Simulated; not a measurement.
# SPbCa3, r2SCAN: a self-consistent calculation at fixed positions

Program: an electronic-structure code (development build), plane waves with its own PAW datasets. The cell is a crystal's, with a point defect. It was generated, and needn't be a real material.

## Input

Lengths are in Å, energies in eV and positions fractional. Keys for the starting density, mixing and convergence are left out.

```yaml
crystal:
  lattice:
    - [5.23896, -0.064395, 0.111144]
    - [-0.064395, 5.14305, -0.00803]
    - [0.111144, -0.00803, 5.193348]
  atoms:
    - { symbol: S, position: [0.471898, 0.422344, 0.491466] }
    - { symbol: Pb, position: [0.012259, 0.020188, 0.951367] }
    - { symbol: Ca, position: [0.953392, 0.437019, 0.516962] }
    - { symbol: Ca, position: [0.495502, 0.004947, 0.483915] }
    - { symbol: Ca, position: [0.475688, 0.528281, 0.981303] }
kpoints:
  mp_grid: { grid: [4, 4, 4], shift: [0.0, 0.0, 0.0] }
magnetization:
  spin_polarized: false
scf:
  occupations: { method: fermi_dirac }
hamiltonian:
  pseudopotentials: { kind: paw }
  xc: r2scan
basis:
  ecutwfc: 500
```

## Result

- Free energy: -18296.3119 eV per cell, -3659.2624 eV per atom (its zero depends on the PAW datasets)
- Energy extrapolated to zero smearing: -18296.3093 eV per cell
- Valence electrons: 50
- k-points at the start of the run: 36
- Spin: not polarised

Electrons near each atom are the smooth valence density's integral over a sphere (radii in Å: S 1.32, Pb 1.40, Ca 1.40). The spheres may overlap, only waves up to 11 Å⁻¹ are summed, and the values aren't ionic charges.

| Atom | Electrons |
|---|---|
| S 1 | 5.76 |
| Pb 2 | 12.10 |
| Ca 3 | 8.52 |
| Ca 4 | 8.77 |
| Ca 5 | 8.46 |

Long-wave Fourier components of the smooth valence density, as its integral over the cell times exp(-iG·r), in electrons:

| h k l | d, Å | Re | Im |
|---|---|---|---|
| 1 0 0 | 5.234 | -1.35 | -0.82 |
| 0 0 1 | 5.190 | -1.68 | 4.12 |
| 0 1 0 | 5.142 | 0.06 | -5.50 |
| 1 0 1 | 3.766 | 6.44 | 0.81 |
| 1 -1 0 | 3.714 | 5.76 | 1.66 |
| 0 1 -1 | 3.657 | 4.51 | 3.60 |
| 0 1 1 | 3.648 | 5.25 | 5.26 |
| 1 1 0 | 3.623 | 6.60 | -3.81 |
| 1 0 -1 | 3.609 | 5.95 | -6.09 |
| 1 -1 1 | 3.067 | 20.7 | 5.62 |
| 1 1 1 | 3.011 | 21.2 | 3.09 |
| 1 -1 -1 | 2.976 | 21.2 | 0.12 |
| 1 1 -1 | 2.933 | 18.9 | -2.51 |
| 2 0 0 | 2.617 | 22.1 | 4.23 |

This state isn't known to be the ground state.
